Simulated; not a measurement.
# Cr4F8, a composed functional +U: a self-consistent calculation at fixed positions

Program: an electronic-structure code (development build), plane waves with its own PAW datasets. The cell is a known structure type with other elements put in, at an estimated volume. It was generated, and needn't be a real material.

## Input

Lengths are in Å, energies in eV and positions fractional. Keys for the starting density, mixing and convergence are left out.

```yaml
crystal:
  lattice:
    - [4.845733, 0.0, 3.291634]
    - [0.0, 4.845733, 0.0]
    - [4.845733, 0.0, -3.291634]
  atoms:
    - { symbol: Cr, position: [0.0, 0.0, 0.0], spin: 3.0 }
    - { symbol: Cr, position: [0.5, 0.0, 0.5], spin: 3.0 }
    - { symbol: Cr, position: [0.0, 0.5, 0.5], spin: 3.0 }
    - { symbol: Cr, position: [0.5, 0.5, 0.0], spin: 3.0 }
    - { symbol: F, position: [0.15265, 0.3053, 0.15265] }
    - { symbol: F, position: [0.65265, 0.3053, 0.65265] }
    - { symbol: F, position: [0.34735, 0.8053, 0.84735] }
    - { symbol: F, position: [0.84735, 0.8053, 0.34735] }
    - { symbol: F, position: [0.34735, 0.6947, 0.34735] }
    - { symbol: F, position: [0.84735, 0.6947, 0.84735] }
    - { symbol: F, position: [0.15265, 0.1947, 0.65265] }
    - { symbol: F, position: [0.65265, 0.1947, 0.15265] }
kpoints:
  mp_grid: { grid: [4, 4, 4], shift: [0.0, 0.5, 0.0] }
magnetization:
  spin_polarized: true
scf:
  occupations: { method: fermi_dirac }
hamiltonian:
  pseudopotentials: { kind: paw }
  xc: { exchange: r2scan, correlation: pbe }
  hubbard:
    projectors: all-electron-ortho-atomic
    sites: [{ species: Cr, l: d, u_eff: 1.7 }]
basis:
  ecutwfc: 500
```

## Result

- Free energy: -20014.1745 eV per cell, -1667.8479 eV per atom (its zero depends on the PAW datasets)
- Energy extrapolated to zero smearing: -20014.1738 eV per cell
- Valence electrons: 112
- k-points at the start of the run: 14
- Spin: collinear
- Total spin moment of the cell: about 16.0 μB

Electrons near each atom are the smooth valence density's integral over a sphere (radii in Å: Cr 1.40, F 0.96). The spheres may overlap, only waves up to 11 Å⁻¹ are summed, and the values aren't ionic charges. The spin moments are the program's own, from other spheres that don't overlap.

| Atom | Electrons | Spin moment, μB |
|---|---|---|
| Cr 1 | 13.10 | 3.29 |
| Cr 2 | 13.10 | 3.29 |
| Cr 3 | 13.10 | 3.29 |
| Cr 4 | 13.10 | 3.29 |
| F 5 | 6.79 | 0.03 |
| F 6 | 6.79 | 0.03 |
| F 7 | 6.79 | 0.03 |
| F 8 | 6.79 | 0.03 |
| F 9 | 6.79 | 0.03 |
| F 10 | 6.79 | 0.03 |
| F 11 | 6.79 | 0.03 |
| F 12 | 6.79 | 0.03 |

Long-wave Fourier components of the smooth valence density, as the integral over the cell of the density times exp(-iG·r), in electrons:

| h k l | d, Å | Re | Im |
|---|---|---|---|
| 1 1 1 | 3.426 | 45.6 | 0.00 |
| 1 -1 1 | 3.426 | 45.6 | 0.00 |
| 0 0 2 | 2.723 | 20.9 | 0.00 |
| 1 1 -1 | 2.723 | 20.9 | 0.00 |
| 1 -1 -1 | 2.723 | 20.9 | 0.00 |
| 2 0 0 | 2.723 | 20.9 | 0.00 |
| 0 2 0 | 2.423 | 2.94 | 0.00 |
| 2 0 2 | 2.423 | 2.94 | 0.00 |
| 0 1 2 | 2.374 | -33.3 | 0.00 |
| 0 1 -2 | 2.374 | 33.3 | 0.00 |
| 2 1 0 | 2.374 | -33.3 | 0.00 |
| 2 -1 0 | 2.374 | 33.3 | 0.00 |
| 1 2 1 | 2.167 | 21.4 | 0.00 |
| 1 -2 1 | 2.167 | -21.4 | 0.00 |

This state isn't known to be the ground state.
